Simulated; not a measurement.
# SrCl6, a composed functional: a self-consistent calculation at fixed positions

Program: an electronic-structure code (development build), plane waves with its own PAW datasets. The system is an isolated atom, molecule or cluster in a periodic box.

## Input

Lengths are in Å, energies in eV and positions fractional. Keys for the starting density, mixing and convergence are left out.

```yaml
crystal:
  lattice:
    - [14.496848, 0.0, 0.0]
    - [0.0, 14.496848, 0.0]
    - [0.0, 0.0, 14.496848]
  atoms:
    - { symbol: Sr, position: [0.5, 0.5, 0.5] }
    - { symbol: Cl, position: [0.701939351, 0.5, 0.5] }
    - { symbol: Cl, position: [0.5, 0.701939351, 0.5] }
    - { symbol: Cl, position: [0.298060649, 0.5, 0.5] }
    - { symbol: Cl, position: [0.5, 0.298060649, 0.5] }
    - { symbol: Cl, position: [0.5, 0.5, 0.701939351] }
    - { symbol: Cl, position: [0.5, 0.5, 0.298060649] }
kpoints:
  mp_grid: { grid: [1, 1, 1], shift: [0, 0, 0] }
magnetization:
  spin_polarized: false
scf:
  occupations: { method: fermi_dirac }
hamiltonian:
  pseudopotentials: { kind: paw }
  xc:
    exchange: pbe
    correlation: pbe
    exx: [{ coeff: 0.294, omega: 1.096 }, { coeff: 0.094 }]
basis:
  ecutwfc: 420
```

## Result

- Free energy: -10027.0398 eV per cell, -1432.4343 eV per atom (its zero depends on the PAW datasets)
- Valence electrons: 52
- k-points at the start of the run: 1
- Spin: not polarised

Electrons near each atom are the smooth valence density's integral over a sphere (radii in Å: Sr 1.40, Cl 1.28). The spheres may overlap, only waves up to 11 Å⁻¹ are summed, and the values aren't ionic charges.

| Atom | Electrons |
|---|---|
| Sr 1 | 7.98 |
| Cl 2 | 5.95 |
| Cl 3 | 5.95 |
| Cl 4 | 5.95 |
| Cl 5 | 5.95 |
| Cl 6 | 5.95 |
| Cl 7 | 5.95 |

Long-wave Fourier components of the smooth valence density, as its integral over the cell times exp(-iG·r), in electrons:

| h k l | d, Å | Re | Im |
|---|---|---|---|
| 0 0 1 | 14.497 | -40.6 | 0.00 |
| 0 1 0 | 14.497 | -40.6 | 0.00 |
| 1 0 0 | 14.497 | -40.6 | 0.00 |
| 0 1 1 | 10.251 | 30.0 | 0.00 |
| 0 1 -1 | 10.251 | 30.0 | 0.00 |
| 1 0 1 | 10.251 | 30.0 | 0.00 |
| 1 0 -1 | 10.251 | 30.0 | 0.00 |
| 1 1 0 | 10.251 | 30.0 | 0.00 |
| 1 -1 0 | 10.251 | 30.0 | 0.00 |
| 1 1 1 | 8.370 | -19.9 | 0.00 |
| 1 1 -1 | 8.370 | -19.9 | 0.00 |
| 1 -1 1 | 8.370 | -19.9 | 0.00 |
| 1 -1 -1 | 8.370 | -19.9 | 0.00 |
| 0 0 2 | 7.248 | 22.8 | 0.00 |

This state isn't known to be the ground state.
